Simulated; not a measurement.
# PdS4Ag, a composed functional: a self-consistent calculation at fixed positions

Program: an electronic-structure code (development build), plane waves with its own PAW datasets. The cell is a known structure type with other elements put in, at an estimated volume. It was generated, and needn't be a real material.

## Input

Lengths are in Å, energies in eV and positions fractional. Keys for the starting density, mixing and convergence are left out.

```yaml
crystal:
  lattice:
    - [0.0, 0.0, 4.125558]
    - [5.468984, -5.468984, 2.062779]
    - [5.468984, 5.468984, -2.062779]
  atoms:
    - { symbol: Pd, position: [0.0, 0.0, 0.0], spin: 1.0 }
    - { symbol: S, position: [0.424, 0.014, 0.282], spin: 0.0 }
    - { symbol: S, position: [0.562, 0.282, 0.986], spin: 0.0 }
    - { symbol: S, position: [0.156, 0.986, 0.718], spin: 0.0 }
    - { symbol: S, position: [0.858, 0.718, 0.014], spin: 0.0 }
    - { symbol: Ag, position: [0.75, 0.5, 0.5], spin: 0.0 }
kpoints:
  mp_grid: { grid: [5, 3, 3], shift: [0, 0, 0] }
magnetization:
  spin_polarized: true
scf:
  occupations: { method: fermi_dirac }
hamiltonian:
  pseudopotentials: { kind: paw }
  xc:
    exchange: pbe
    correlation: pbe
    exx: { coeff: 0.196, omega: 0.269 }
basis:
  ecutwfc: 420
```

## Result

- Free energy: -18168.7170 eV per cell, -3028.1195 eV per atom (its zero depends on the PAW datasets)
- Energy extrapolated to zero smearing: -18168.6820 eV per cell
- Valence electrons: 61
- k-points at the start of the run: 23
- Spin: collinear
- Total spin moment of the cell: about 7.0 μB

Electrons near each atom are the smooth valence density's integral over a sphere (radii in Å: Pd 1.40, S 1.32, Ag 1.40). The spheres may overlap, only waves up to 11 Å⁻¹ are summed, and the values aren't ionic charges. The spin moments are the program's own, from other spheres that don't overlap.

| Atom | Electrons | Spin moment, μB |
|---|---|---|
| Pd 1 | 17.03 | 1.16 |
| S 2 | 4.87 | 1.06 |
| S 3 | 4.86 | 1.06 |
| S 4 | 4.86 | 1.06 |
| S 5 | 4.86 | 1.06 |
| Ag 6 | 17.66 | -0.23 |

Long-wave Fourier components of the smooth valence density, as its integral over the cell times exp(-iG·r), in electrons:

| h k l | d, Å | Re | Im |
|---|---|---|---|
| 0 0 1 | 7.734 | 7.61 | 0.00 |
| 0 1 0 | 7.734 | 7.61 | 0.00 |
| 0 1 1 | 5.469 | 28.2 | 0.00 |
| 0 1 -1 | 5.469 | 28.2 | 0.00 |
| 0 0 2 | 3.867 | 28.6 | 0.00 |
| 0 2 0 | 3.867 | 28.6 | 0.00 |
| 1 0 0 | 3.860 | 11.3 | 14.1 |
| 1 0 -1 | 3.860 | 11.3 | -14.1 |
| 1 1 0 | 3.860 | 11.3 | -14.1 |
| 1 1 -1 | 3.860 | 11.3 | 14.1 |
| 0 1 2 | 3.459 | -6.73 | 0.00 |
| 0 1 -2 | 3.459 | -9.26 | 0.00 |
| 0 2 1 | 3.459 | -9.26 | 0.00 |
| 0 2 -1 | 3.459 | -6.73 | 0.00 |

This state isn't known to be the ground state.
